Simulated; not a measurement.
# Cd2DyNd3Ni4, a composed functional: a self-consistent calculation at fixed positions

Program: an electronic-structure code (development build), plane waves with its own PAW datasets. The cell is a crystal's, with a point defect. It was generated, and needn't be a real material.

## Input

Lengths are in Å, energies in eV and positions fractional. Keys for the starting density, mixing and convergence are left out.

```yaml
crystal:
  lattice:
    - [7.633045, 0.096447, -0.201332]
    - [0.096447, 7.480266, -0.060931]
    - [-0.101441, -0.0307, 3.754231]
  atoms:
    - { symbol: Cd, position: [0.998029, 0.003751, 0.964868] }
    - { symbol: Cd, position: [0.509106, 0.505315, 0.968555] }
    - { symbol: Dy, position: [0.175676, 0.652797, 0.531734] }
    - { symbol: Nd, position: [0.331118, 0.160683, 0.531406] }
    - { symbol: Nd, position: [0.818939, 0.33688, 0.496105] }
    - { symbol: Nd, position: [0.66809, 0.830343, 0.470565] }
    - { symbol: Ni, position: [0.368461, 0.885918, 0.971682] }
    - { symbol: Ni, position: [0.142955, 0.350178, 0.995166] }
    - { symbol: Ni, position: [0.63068, 0.103155, 0.016778] }
    - { symbol: Ni, position: [0.892437, 0.610102, 0.031735] }
kpoints:
  mp_grid: { grid: [3, 3, 5], shift: [0.5, 0.5, 0.5] }
magnetization:
  spin_polarized: false
scf:
  occupations: { method: fermi_dirac }
  lower_state_search: "off"
hamiltonian:
  pseudopotentials: { kind: paw }
  xc: { exchange: { rpw86: 0.54, rpbe: 0.46 }, correlation: pbe }
basis:
  ecutwfc: 420
```

## Result

- Free energy: -72739.4536 eV per cell, -7273.9454 eV per atom (its zero depends on the PAW datasets)
- Energy extrapolated to zero smearing: -72738.2194 eV per cell
- Valence electrons: 174
- k-points at the start of the run: 23
- Spin: not polarised

Electrons near each atom are the smooth valence density's integral over a sphere (radii in Å: Cd 1.40, Dy 1.40, Nd 1.40, Ni 1.38). The spheres may overlap, only waves up to 11 Å⁻¹ are summed, and the values aren't ionic charges.

| Atom | Electrons |
|---|---|
| Cd 1 | 18.77 |
| Cd 2 | 18.82 |
| Dy 3 | 17.91 |
| Nd 4 | 11.65 |
| Nd 5 | 11.57 |
| Nd 6 | 11.59 |
| Ni 7 | 17.59 |
| Ni 8 | 17.56 |
| Ni 9 | 17.61 |
| Ni 10 | 17.54 |

Long-wave Fourier components of the smooth valence density, as its integral over the cell times exp(-iG·r), in electrons:

| h k l | d, Å | Re | Im |
|---|---|---|---|
| 1 0 0 | 7.623 | 2.19 | -6.77 |
| 0 1 0 | 7.478 | -1.13 | 3.10 |
| 1 1 0 | 5.406 | -7.55 | 3.03 |
| 1 -1 0 | 5.273 | -13.1 | 1.92 |
| 2 0 0 | 3.812 | 5.40 | -6.76 |
| 0 0 1 | 3.750 | 50.4 | 7.73 |
| 0 2 0 | 3.739 | 18.1 | -8.52 |
| 1 0 -1 | 3.438 | -11.5 | 5.02 |
| 2 1 0 | 3.430 | -12.1 | 4.53 |
| 1 2 0 | 3.390 | 6.59 | 2.71 |
| 0 1 -1 | 3.373 | 7.16 | -8.29 |
| 2 -1 0 | 3.362 | 14.5 | 0.44 |
| 0 1 1 | 3.332 | 6.40 | -4.99 |
| 1 -2 0 | 3.324 | -16.0 | 13.2 |

This state isn't known to be the ground state.
